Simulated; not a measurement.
# TbP, PBE: a self-consistent calculation at fixed positions

Program: an electronic-structure code (development build), plane waves with its own PAW datasets. The cell is a slab in vacuum. It was generated, and needn't be a real material.

## Input

Lengths are in Å, energies in eV and positions fractional. Keys for the starting density, mixing and convergence are left out.

```yaml
crystal:
  lattice:
    - [4.103517, 0.0, 0.0]
    - [2.04204, 3.552765, 0.0]
    - [0.0, 0.0, 13.800168]
  atoms:
    - { symbol: Tb, position: [0.882764, 0.961699, 0.067158] }
    - { symbol: P, position: [0.175656, 0.242261, 0.19165] }
kpoints:
  mp_grid: { grid: [5, 5, 1], shift: [0.5, 0.5, 0.0] }
magnetization:
  spin_polarized: false
scf:
  occupations: { method: fermi_dirac }
  lower_state_search: "off"
hamiltonian:
  pseudopotentials: { kind: paw }
  xc: pbe
basis:
  ecutwfc: 420
```

## Result

- Free energy: -10693.8241 eV per cell, -5346.9120 eV per atom (its zero depends on the PAW datasets)
- Energy extrapolated to zero smearing: -10693.3970 eV per cell
- Valence electrons: 24
- k-points at the start of the run: 13
- Spin: not polarised

Electrons near each atom are the smooth valence density's integral over a sphere (radii in Å: Tb 1.40, P 1.39). The spheres may overlap, only waves up to 11 Å⁻¹ are summed, and the values aren't ionic charges.

| Atom | Electrons |
|---|---|
| Tb 1 | 16.82 |
| P 2 | 4.14 |

Long-wave Fourier components of the smooth valence density, as its integral over the cell times exp(-iG·r), in electrons:

| h k l | d, Å | Re | Im |
|---|---|---|---|
| 0 0 1 | 13.800 | 18.4 | -12.1 |
| 0 0 2 | 6.900 | 8.00 | -15.5 |
| 0 0 3 | 4.600 | 1.44 | -12.9 |
| 1 0 0 | 3.558 | 10.8 | 6.55 |
| 0 1 0 | 3.553 | 12.8 | 0.64 |
| 1 1 0 | 3.549 | 5.14 | 9.54 |
| 0 0 4 | 3.450 | -1.46 | -10.6 |
| 1 0 1 | 3.445 | 10.7 | 2.16 |
| 1 0 -1 | 3.445 | 7.43 | 11.9 |
| 0 1 1 | 3.441 | 10.5 | -3.34 |
| 0 1 -1 | 3.441 | 12.3 | 7.07 |
| 1 1 1 | 3.437 | 8.97 | 8.06 |
| 1 1 -1 | 3.437 | 2.42 | 10.3 |
| 1 0 2 | 3.162 | 10.2 | -0.74 |

This state isn't known to be the ground state.
